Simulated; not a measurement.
# I2O4Te2, r2SCAN: a self-consistent calculation at fixed positions

Program: an electronic-structure code (development build), plane waves with its own PAW datasets. The cell is a known structure type with other elements put in, at an estimated volume. It was generated, and needn't be a real material.

## Input

Lengths are in Å, energies in eV and positions fractional. Keys for the starting density, mixing and convergence are left out.

```yaml
crystal:
  lattice:
    - [4.492255, 0.0, 0.0]
    - [2.246127, -11.050115, 0.0]
    - [0.0, 0.0, -4.354402]
  atoms:
    - { symbol: I, position: [0.18534, 0.62932, 0.75] }
    - { symbol: I, position: [0.81466, 0.37068, 0.25] }
    - { symbol: O, position: [0.03554, 0.92892, 0.75] }
    - { symbol: O, position: [0.96446, 0.07108, 0.25] }
    - { symbol: Te, position: [0.92182, 0.15636, 0.75] }
    - { symbol: Te, position: [0.07818, 0.84364, 0.25] }
    - { symbol: O, position: [0.41922, 0.16156, 0.75] }
    - { symbol: O, position: [0.58078, 0.83844, 0.25] }
kpoints:
  mp_grid: { grid: [4, 2, 4], shift: [0.0, 0.0, 0.5] }
magnetization:
  spin_polarized: false
scf:
  occupations: { method: fermi_dirac }
  lower_state_search: "off"
hamiltonian:
  pseudopotentials: { kind: paw }
  xc: r2scan
basis:
  ecutwfc: 500
```

## Result

- Free energy: -31309.3215 eV per cell, -3913.6652 eV per atom (its zero depends on the PAW datasets)
- Energy extrapolated to zero smearing: -31309.1821 eV per cell
- Valence electrons: 90
- k-points at the start of the run: 12
- Spin: not polarised

Electrons near each atom are the smooth valence density's integral over a sphere (radii in Å: I 1.40, O 0.95, Te 1.40). The spheres may overlap, only waves up to 11 Å⁻¹ are summed, and the values aren't ionic charges.

| Atom | Electrons |
|---|---|
| I 1 | 14.96 |
| I 2 | 14.96 |
| O 3 | 5.44 |
| O 4 | 5.44 |
| Te 5 | 13.52 |
| Te 6 | 13.52 |
| O 7 | 5.45 |
| O 8 | 5.45 |

Long-wave Fourier components of the smooth valence density, as its integral over the cell times exp(-iG·r), in electrons:

| h k l | d, Å | Re | Im |
|---|---|---|---|
| 0 1 0 | 11.050 | 11.4 | 0.00 |
| 0 2 0 | 5.525 | -9.47 | 0.00 |
| 1 0 0 | 4.402 | 31.7 | 0.00 |
| 1 1 0 | 4.402 | 31.7 | 0.00 |
| 0 1 1 | 4.051 | 4.81 | 0.00 |
| 0 1 -1 | 4.051 | -4.81 | 0.00 |
| 1 2 0 | 3.835 | -13.2 | 0.00 |
| 1 -1 0 | 3.835 | -13.2 | 0.00 |
| 0 3 0 | 3.683 | -10.4 | 0.00 |
| 0 2 1 | 3.420 | 41.9 | 0.00 |
| 0 2 -1 | 3.420 | -41.9 | 0.00 |
| 1 3 0 | 3.151 | 15.5 | 0.00 |
| 1 -2 0 | 3.151 | 15.5 | 0.00 |
| 1 0 1 | 3.096 | 16.5 | 0.00 |

This state isn't known to be the ground state.
